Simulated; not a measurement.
# C4N4Br4H20, r2SCAN: a self-consistent calculation at fixed positions

Program: an electronic-structure code (development build), plane waves with its own PAW datasets. The cell is strained, with displaced atoms. It was generated, and needn't be a real material.

## Input

Lengths are in Å, energies in eV and positions fractional. Keys for the starting density, mixing and convergence are left out.

```yaml
crystal:
  lattice:
    - [-0.955175, 4.689678, 4.671842]
    - [7.665364, -2.391001, 0.0494]
    - [0.907259, 4.721877, -4.713901]
  atoms:
    - { symbol: C, position: [0.418137, 0.939256, 0.060863] }
    - { symbol: C, position: [0.901537, 0.938108, 0.563894] }
    - { symbol: C, position: [0.085466, 0.055991, 0.442306] }
    - { symbol: C, position: [0.588332, 0.053791, 0.933166] }
    - { symbol: "N", position: [0.377651, 0.752932, 0.004132] }
    - { symbol: "N", position: [0.870524, 0.749175, 0.503609] }
    - { symbol: "N", position: [0.125636, 0.255788, 0.498565] }
    - { symbol: "N", position: [0.633441, 0.254111, 0.998966] }
    - { symbol: Br, position: [0.159815, 0.300722, 0.989252] }
    - { symbol: Br, position: [0.664624, 0.308575, 0.492462] }
    - { symbol: Br, position: [0.340003, 0.698443, 0.513856] }
    - { symbol: Br, position: [0.841359, 0.706352, 0.009814] }
    - { symbol: H, position: [0.439758, 0.960558, 0.203507] }
    - { symbol: H, position: [0.955923, 0.968199, 0.704419] }
    - { symbol: H, position: [0.225081, 0.039881, 0.464839] }
    - { symbol: H, position: [0.718905, 0.034885, 0.960258] }
    - { symbol: H, position: [0.050309, 0.040147, 0.301713] }
    - { symbol: H, position: [0.554751, 0.032354, 0.800267] }
    - { symbol: H, position: [0.276778, 0.962276, 0.026404] }
    - { symbol: H, position: [0.783039, 0.967664, 0.529306] }
    - { symbol: H, position: [0.248982, 0.673715, 0.0867] }
    - { symbol: H, position: [0.739472, 0.664512, 0.584046] }
    - { symbol: H, position: [0.251268, 0.328359, 0.419475] }
    - { symbol: H, position: [0.752172, 0.325783, 0.915319] }
    - { symbol: H, position: [0.496299, 0.715744, 0.033283] }
    - { symbol: H, position: [0.997417, 0.71396, 0.5242] }
    - { symbol: H, position: [0.158301, 0.286024, 0.649936] }
    - { symbol: H, position: [0.665089, 0.290566, 0.141936] }
    - { symbol: H, position: [0.002871, 0.291426, 0.480253] }
    - { symbol: H, position: [0.505967, 0.291394, 0.966406] }
    - { symbol: H, position: [0.331603, 0.717289, 0.864853] }
    - { symbol: H, position: [0.824481, 0.710808, 0.359624] }
kpoints:
  mp_grid: { grid: [3, 3, 3], shift: [0.5, 0.0, 0.0] }
magnetization:
  spin_polarized: false
scf:
  occupations: { method: gaussian, width: 0.2503 }
  lower_state_search: "off"
hamiltonian:
  pseudopotentials: { kind: paw }
  xc: r2scan
basis:
  ecutwfc: 500
```

## Result

- Free energy: -14045.0467 eV per cell, -438.9077 eV per atom (its zero depends on the PAW datasets)
- Energy extrapolated to zero smearing: -14045.0467 eV per cell
- Valence electrons: 84
- k-points at the start of the run: 14
- Spin: not polarised

Electrons near each atom are the smooth valence density's integral over a sphere (radii in Å: C 1.06, N 1.02, Br 1.40, H 0.66). The spheres may overlap, only waves up to 11 Å⁻¹ are summed, and the values aren't ionic charges.

| Atom | Electrons |
|---|---|
| C 1 | 4.99 |
| C 2 | 4.96 |
| C 3 | 4.81 |
| C 4 | 4.95 |
| N 5 | 5.80 |
| N 6 | 5.67 |
| N 7 | 5.66 |
| N 8 | 5.65 |
| Br 9 | 6.12 |
| Br 10 | 6.12 |
| Br 11 | 6.12 |
| Br 12 | 6.12 |
| H 13 | 1.07 |
| H 14 | 1.03 |
| H 15 | 1.01 |
| H 16 | 1.09 |
| H 17 | 1.08 |
| H 18 | 1.16 |
| H 19 | 0.94 |
| H 20 | 1.11 |
| H 21 | 0.84 |
| H 22 | 0.81 |
| H 23 | 0.91 |
| H 24 | 0.94 |
| H 25 | 1.07 |
| H 26 | 1.00 |
| H 27 | 0.93 |
| H 28 | 1.02 |
| H 29 | 1.06 |
| H 30 | 0.94 |
| H 31 | 1.05 |
| H 32 | 0.98 |

Long-wave Fourier components of the smooth valence density, as its integral over the cell times exp(-iG·r), in electrons:

| h k l | d, Å | Re | Im |
|---|---|---|---|
| 0 1 0 | 7.514 | 9.25 | 0.41 |
| 0 0 1 | 6.702 | -0.03 | 0.59 |
| 1 0 0 | 6.280 | 0.06 | 0.70 |
| 1 -1 0 | 5.923 | 0.08 | 0.82 |
| 0 1 -1 | 5.258 | 0.51 | -0.04 |
| 0 1 1 | 4.779 | 0.83 | 0.36 |
| 1 0 -1 | 4.697 | -13.4 | -0.13 |
| 1 -1 1 | 4.505 | -18.8 | 0.12 |
| 1 0 1 | 4.476 | -18.8 | -0.05 |
| 1 -1 -1 | 4.373 | -12.7 | 0.17 |
| 1 1 0 | 4.166 | -0.11 | -0.48 |
| 1 -2 0 | 3.861 | 0.04 | 0.27 |
| 0 2 0 | 3.757 | -20.7 | 1.54 |
| 1 1 -1 | 3.682 | -2.36 | 0.12 |

This state isn't known to be the ground state.
